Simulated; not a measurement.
# Cs2, B3LYP: a self-consistent calculation at fixed positions

Program: an electronic-structure code (development build), plane waves with its own PAW datasets. The system is an isolated atom, molecule or cluster in a periodic box.

## Input

Lengths are in Å, energies in eV and positions fractional. Keys for the starting density, mixing and convergence are left out.

```yaml
crystal:
  lattice:
    - [11.514431, 0.0, 0.0]
    - [0.0, 11.514431, 0.0]
    - [0.0, 0.0, 11.514431]
  atoms:
    - { symbol: Cs, position: [0.5, 0.5, 0.309470974], spin: 1.0 }
    - { symbol: Cs, position: [0.5, 0.5, 0.690529026], spin: 1.0 }
kpoints:
  mp_grid: { grid: [1, 1, 1], shift: [0, 0, 0] }
magnetization:
  spin_polarized: true
scf:
  occupations: { method: fermi_dirac, width: 0.0333 }
hamiltonian:
  pseudopotentials: { kind: paw }
  xc: b3lyp
basis:
  ecutwfc: 420
```

## Result

- Free energy: -11373.2466 eV per cell, -5686.6233 eV per atom (its zero depends on the PAW datasets)
- Valence electrons: 18
- k-points at the start of the run: 1
- Spin: collinear, with every site's spin moment under 0.01 μB

Electrons near each atom are the smooth valence density's integral over a sphere (radii in Å: Cs 1.40). The spheres may overlap, only waves up to 11 Å⁻¹ are summed, and the values aren't ionic charges.

| Atom | Electrons |
|---|---|
| Cs 1 | 6.64 |
| Cs 2 | 6.64 |

Long-wave Fourier components of the smooth valence density, as its integral over the cell times exp(-iG·r), in electrons:

| h k l | d, Å | Re | Im |
|---|---|---|---|
| 0 0 1 | 11.514 | -5.97 | 0.00 |
| 0 1 0 | 11.514 | -16.3 | 0.00 |
| 1 0 0 | 11.514 | -16.3 | 0.00 |
| 0 1 1 | 8.142 | 5.43 | 0.00 |
| 0 1 -1 | 8.142 | 5.43 | 0.00 |
| 1 0 1 | 8.142 | 5.43 | 0.00 |
| 1 0 -1 | 8.142 | 5.43 | 0.00 |
| 1 1 0 | 8.142 | 14.9 | 0.00 |
| 1 -1 0 | 8.142 | 14.9 | 0.00 |
| 1 1 1 | 6.648 | -4.98 | 0.00 |
| 1 1 -1 | 6.648 | -4.98 | 0.00 |
| 1 -1 1 | 6.648 | -4.98 | 0.00 |
| 1 -1 -1 | 6.648 | -4.98 | 0.00 |
| 0 0 2 | 5.757 | -8.88 | 0.00 |

This state isn't known to be the ground state.
